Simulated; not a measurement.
# Cu4S2, a composed functional: a self-consistent calculation at fixed positions

Program: an electronic-structure code (development build), plane waves with its own PAW datasets. The cell is a known structure type with other elements put in, then strained and with its atoms displaced. It was generated, and needn't be a real material.

## Input

Lengths are in Å, energies in eV and positions fractional. Keys for the starting density, mixing and convergence are left out.

```yaml
crystal:
  lattice:
    - [3.907477, 0.015067, 0.024101]
    - [0.024609, 6.396552, 0.003477]
    - [-1.256753, -0.001007, 7.446842]
  atoms:
    - { symbol: Cu, position: [0.50429, 0.026592, 0.511937] }
    - { symbol: Cu, position: [0.486584, 0.514041, 0.508563] }
    - { symbol: S, position: [0.208534, 0.263564, 0.256774] }
    - { symbol: S, position: [0.746131, 0.755388, 0.732624] }
    - { symbol: Cu, position: [0.883155, 0.406862, 0.870288] }
    - { symbol: Cu, position: [0.139694, 0.864261, 0.118797] }
kpoints:
  mp_grid: { grid: [3, 2, 2], shift: [0, 0, 0] }
magnetization:
  spin_polarized: false
scf:
  occupations: { method: fermi_dirac }
hamiltonian:
  pseudopotentials: { kind: paw }
  xc: { preset: r2scan0, exx: 0.171 }
basis:
  ecutwfc: 500
```

## Result

The hybrid ran on the mesh above. Its free energy and density were then corrected to a 5×3×3 mesh, by adding the change that an r2SCAN run showed between the two meshes.

- Free energy: -28324.7092 eV per cell, -4720.7849 eV per atom (its zero depends on the PAW datasets)
- Valence electrons: 88
- k-points at the start of the run: 8
- Spin: not polarised

Electrons near each atom are the smooth valence density's integral over a sphere (radii in Å: Cu 1.40, S 1.32). The spheres may overlap, only waves up to 11 Å⁻¹ are summed, and the values aren't ionic charges.

| Atom | Electrons |
|---|---|
| Cu 1 | 18.04 |
| Cu 2 | 18.09 |
| S 3 | 5.07 |
| S 4 | 5.19 |
| Cu 5 | 17.92 |
| Cu 6 | 17.83 |

Long-wave Fourier components of the smooth valence density, as its integral over the cell times exp(-iG·r), in electrons:

| h k l | d, Å | Re | Im |
|---|---|---|---|
| 0 0 1 | 7.454 | -11.3 | 3.16 |
| 0 1 0 | 6.396 | -3.56 | 2.17 |
| 0 1 1 | 4.857 | 5.08 | -13.0 |
| 0 1 -1 | 4.852 | -7.69 | 20.9 |
| 1 0 0 | 3.857 | -9.05 | -2.35 |
| 0 0 2 | 3.727 | 24.5 | -4.54 |
| 1 0 -1 | 3.674 | 69.2 | 0.33 |
| 1 1 0 | 3.314 | 5.73 | -12.8 |
| 1 -1 0 | 3.292 | -11.7 | -15.7 |
| 0 1 2 | 3.222 | 21.6 | -22.7 |
| 1 0 1 | 3.221 | 23.7 | -2.10 |
| 0 1 -2 | 3.219 | -18.7 | 23.2 |
| 0 2 0 | 3.198 | 27.1 | 21.8 |
| 1 1 -1 | 3.196 | -1.01 | 0.24 |

This state isn't known to be the ground state.
